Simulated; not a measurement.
# O4Cl4Cr4, PBE +U: a self-consistent calculation at fixed positions

Program: an electronic-structure code (development build), plane waves with its own PAW datasets. The cell is a known structure type with other elements put in, at an estimated volume. It was generated, and needn't be a real material.

## Input

Lengths are in Å, energies in eV and positions fractional. Keys for the starting density, mixing and convergence are left out.

```yaml
crystal:
  lattice:
    - [7.54968484, 0.0, 0.0]
    - [0.0, 3.35109534, 0.0]
    - [0.0, 0.0, 8.02129182]
  atoms:
    - { symbol: O, position: [0.375, 0.75, 0.9446] }
    - { symbol: O, position: [0.875, 0.75, 0.9446] }
    - { symbol: O, position: [0.125, 0.25, 0.0554] }
    - { symbol: O, position: [0.625, 0.25, 0.0554] }
    - { symbol: Cl, position: [0.125, 0.25, 0.66804] }
    - { symbol: Cl, position: [0.625, 0.25, 0.66804] }
    - { symbol: Cl, position: [0.375, 0.75, 0.33196] }
    - { symbol: Cl, position: [0.875, 0.75, 0.33196] }
    - { symbol: Cr, position: [0.125, 0.75, 0.88068] }
    - { symbol: Cr, position: [0.625, 0.75, 0.88068] }
    - { symbol: Cr, position: [0.375, 0.25, 0.11932] }
    - { symbol: Cr, position: [0.875, 0.25, 0.11932] }
kpoints:
  mp_grid: { grid: [3, 5, 3], shift: [0.0, 0.5, 0.5] }
magnetization:
  spin_polarized: true
scf:
  occupations: { method: cold, width: 0.0111 }
hamiltonian:
  pseudopotentials: { kind: paw }
  xc: pbe
  hubbard:
    projectors: all-electron-ortho-atomic
    sites: [{ species: Cr, l: d, u_eff: 5.88 }]
basis:
  ecutwfc: 420
```

## Result

- Free energy: -20094.5119 eV per cell, -1674.5427 eV per atom (its zero depends on the PAW datasets)
- Energy extrapolated to zero smearing: -20094.5119 eV per cell
- Valence electrons: 108
- k-points at the start of the run: 12
- Spin: collinear
- Total spin moment of the cell: about 12.0 μB

Electrons near each atom are the smooth valence density's integral over a sphere (radii in Å: O 0.95, Cl 1.28, Cr 1.40). The spheres may overlap, only waves up to 11 Å⁻¹ are summed, and the values aren't ionic charges. The spin moments are the program's own, from other spheres that don't overlap.

| Atom | Electrons | Spin moment, μB |
|---|---|---|
| O 1 | 5.73 | -0.14 |
| O 2 | 5.73 | -0.14 |
| O 3 | 5.73 | -0.14 |
| O 4 | 5.73 | -0.14 |
| Cl 5 | 6.25 | -0.09 |
| Cl 6 | 6.25 | -0.09 |
| Cl 7 | 6.25 | -0.09 |
| Cl 8 | 6.25 | -0.09 |
| Cr 9 | 13.46 | 2.58 |
| Cr 10 | 13.46 | 2.58 |
| Cr 11 | 13.46 | 2.58 |
| Cr 12 | 13.46 | 2.58 |

Long-wave Fourier components of the smooth valence density, as its integral over the cell times exp(-iG·r), in electrons:

| h k l | d, Å | Re | Im |
|---|---|---|---|
| 0 0 1 | 8.021 | 47.0 | 0.00 |
| 0 0 2 | 4.011 | 8.87 | 0.00 |
| 2 0 1 | 3.416 | 34.7 | 0.00 |
| 2 0 -1 | 3.416 | -34.7 | 0.00 |
| 0 1 1 | 3.092 | -19.0 | 0.00 |
| 0 1 -1 | 3.092 | 19.0 | 0.00 |
| 2 0 2 | 2.749 | 13.6 | 0.00 |
| 2 0 -2 | 2.749 | -13.6 | 0.00 |
| 0 0 3 | 2.674 | -1.38 | 0.00 |
| 0 1 2 | 2.572 | -52.7 | 0.00 |
| 0 1 -2 | 2.572 | 52.7 | 0.00 |
| 2 1 0 | 2.506 | 6.56 | 0.00 |
| 2 -1 0 | 2.506 | -6.56 | 0.00 |
| 2 1 1 | 2.392 | 13.3 | 0.00 |

This state isn't known to be the ground state.
